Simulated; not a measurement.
# Si2Cd2Co, PBEsol: a self-consistent calculation at fixed positions

Program: an electronic-structure code (development build), plane waves with its own PAW datasets. The cell is a known structure type with other elements put in, at an estimated volume. It was generated, and needn't be a real material.

## Input

Lengths are in Å, energies in eV and positions fractional. Keys for the starting density, mixing and convergence are left out.

```yaml
crystal:
  lattice:
    - [0.0, 3.951784, 0.0]
    - [3.951784, 0.0, 0.0]
    - [1.975892, 1.975892, -5.265521]
  atoms:
    - { symbol: Si, position: [0.375, 0.375, 0.25] }
    - { symbol: Si, position: [0.625, 0.625, 0.75] }
    - { symbol: Cd, position: [0.75, 0.25, 0.5] }
    - { symbol: Cd, position: [0.25, 0.75, 0.5] }
    - { symbol: Co, position: [0.0, 0.0, 0.0] }
kpoints:
  mp_grid: { grid: [5, 5, 4], shift: [0.0, 0.0, 0.0] }
magnetization:
  spin_polarized: false
scf:
  occupations: { method: fermi_dirac, width: 0.113 }
  lower_state_search: "off"
hamiltonian:
  pseudopotentials: { kind: paw }
  xc: pbesol
basis:
  ecutwfc: 420
```

## Result

- Free energy: -22697.3263 eV per cell, -4539.4653 eV per atom (its zero depends on the PAW datasets)
- Energy extrapolated to zero smearing: -22697.1813 eV per cell
- Valence electrons: 65
- k-points at the start of the run: 33
- Spin: not polarised

Electrons near each atom are the smooth valence density's integral over a sphere (radii in Å: Si 1.40, Cd 1.40, Co 1.39). The spheres may overlap, only waves up to 11 Å⁻¹ are summed, and the values aren't ionic charges.

| Atom | Electrons |
|---|---|
| Si 1 | 3.72 |
| Si 2 | 3.72 |
| Cd 3 | 19.41 |
| Cd 4 | 19.41 |
| Co 5 | 16.00 |

Long-wave Fourier components of the smooth valence density, as its integral over the cell times exp(-iG·r), in electrons:

| h k l | d, Å | Re | Im |
|---|---|---|---|
| 0 0 1 | 5.266 | -19.3 | 0.00 |
| 0 1 0 | 3.700 | 11.4 | 0.00 |
| 0 1 1 | 3.700 | 11.4 | 0.00 |
| 1 0 0 | 3.700 | 11.4 | 0.00 |
| 1 0 1 | 3.700 | 11.4 | 0.00 |
| 1 1 1 | 2.794 | -11.7 | 0.00 |
| 1 -1 0 | 2.794 | -11.7 | 0.00 |
| 0 0 2 | 2.633 | 34.7 | 0.00 |
| 0 1 2 | 2.624 | 12.7 | 0.00 |
| 0 1 -1 | 2.624 | 12.7 | 0.00 |
| 1 0 2 | 2.624 | 12.7 | 0.00 |
| 1 0 -1 | 2.624 | 12.7 | 0.00 |
| 1 1 0 | 2.468 | 34.2 | 0.00 |
| 1 1 2 | 2.468 | 34.2 | 0.00 |

This state isn't known to be the ground state.
